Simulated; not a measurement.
# Ce4As4Rh4, PBE: a self-consistent calculation at fixed positions

Program: an electronic-structure code (development build), plane waves with its own PAW datasets. The cell is strained, with displaced atoms. It was generated, and needn't be a real material.

## Input

Lengths are in Å, energies in eV and positions fractional. Keys for the starting density, mixing and convergence are left out.

```yaml
crystal:
  lattice:
    - [7.463754, 0.130596, -0.193427]
    - [0.074667, 4.163036, -0.043094]
    - [-0.189068, -0.073675, 6.94693]
  atoms:
    - { symbol: Ce, position: [0.016092, 0.280569, 0.745694] }
    - { symbol: Ce, position: [0.506914, 0.749776, 0.240457] }
    - { symbol: Ce, position: [0.490174, 0.314339, 0.766507] }
    - { symbol: Ce, position: [0.016184, 0.718732, 0.286421] }
    - { symbol: As, position: [0.228842, 0.250715, 0.070577] }
    - { symbol: As, position: [0.285111, 0.722718, 0.602755] }
    - { symbol: As, position: [0.748653, 0.276012, 0.416062] }
    - { symbol: As, position: [0.77907, 0.77129, 0.919995] }
    - { symbol: Rh, position: [0.290552, 0.277691, 0.434134] }
    - { symbol: Rh, position: [0.237358, 0.734021, 0.916405] }
    - { symbol: Rh, position: [0.783436, 0.254122, 0.083335] }
    - { symbol: Rh, position: [0.715323, 0.718865, 0.562349] }
kpoints:
  mp_grid: { grid: [3, 4, 3], shift: [0.5, 0.0, 0.5] }
magnetization:
  spin_polarized: false
scf:
  occupations: { method: fermi_dirac }
  lower_state_search: "off"
hamiltonian:
  pseudopotentials: { kind: paw }
  xc: pbe
basis:
  ecutwfc: 420
```

## Result

- Free energy: -71347.0522 eV per cell, -5945.5877 eV per atom (its zero depends on the PAW datasets)
- Energy extrapolated to zero smearing: -71346.8681 eV per cell
- Valence electrons: 176
- k-points at the start of the run: 19
- Spin: not polarised

Electrons near each atom are the smooth valence density's integral over a sphere (radii in Å: Ce 1.40, As 1.40, Rh 1.40). The spheres may overlap, only waves up to 11 Å⁻¹ are summed, and the values aren't ionic charges.

| Atom | Electrons |
|---|---|
| Ce 1 | 9.57 |
| Ce 2 | 9.54 |
| Ce 3 | 9.69 |
| Ce 4 | 9.50 |
| As 5 | 14.72 |
| As 6 | 15.12 |
| As 7 | 14.98 |
| As 8 | 14.59 |
| Rh 9 | 16.77 |
| Rh 10 | 16.94 |
| Rh 11 | 16.70 |
| Rh 12 | 16.85 |

Long-wave Fourier components of the smooth valence density, as its integral over the cell times exp(-iG·r), in electrons:

| h k l | d, Å | Re | Im |
|---|---|---|---|
| 1 0 0 | 7.452 | -1.69 | -2.15 |
| 0 0 1 | 6.939 | -0.97 | 2.02 |
| 1 0 -1 | 5.217 | 5.58 | -0.12 |
| 1 0 1 | 4.950 | 18.8 | -3.42 |
| 0 1 0 | 4.160 | -14.7 | 0.28 |
| 2 0 0 | 3.726 | -64.7 | 7.43 |
| 1 1 0 | 3.687 | 1.58 | -0.86 |
| 0 1 -1 | 3.599 | 28.3 | 1.21 |
| 1 -1 0 | 3.580 | 1.79 | 6.08 |
| 0 1 1 | 3.538 | -13.9 | -3.53 |
| 0 0 2 | 3.469 | 27.8 | 2.90 |
| 2 0 -1 | 3.357 | -2.00 | 0.56 |
| 1 1 -1 | 3.316 | 4.65 | -0.01 |
| 2 0 1 | 3.213 | -1.28 | -1.62 |

This state isn't known to be the ground state.
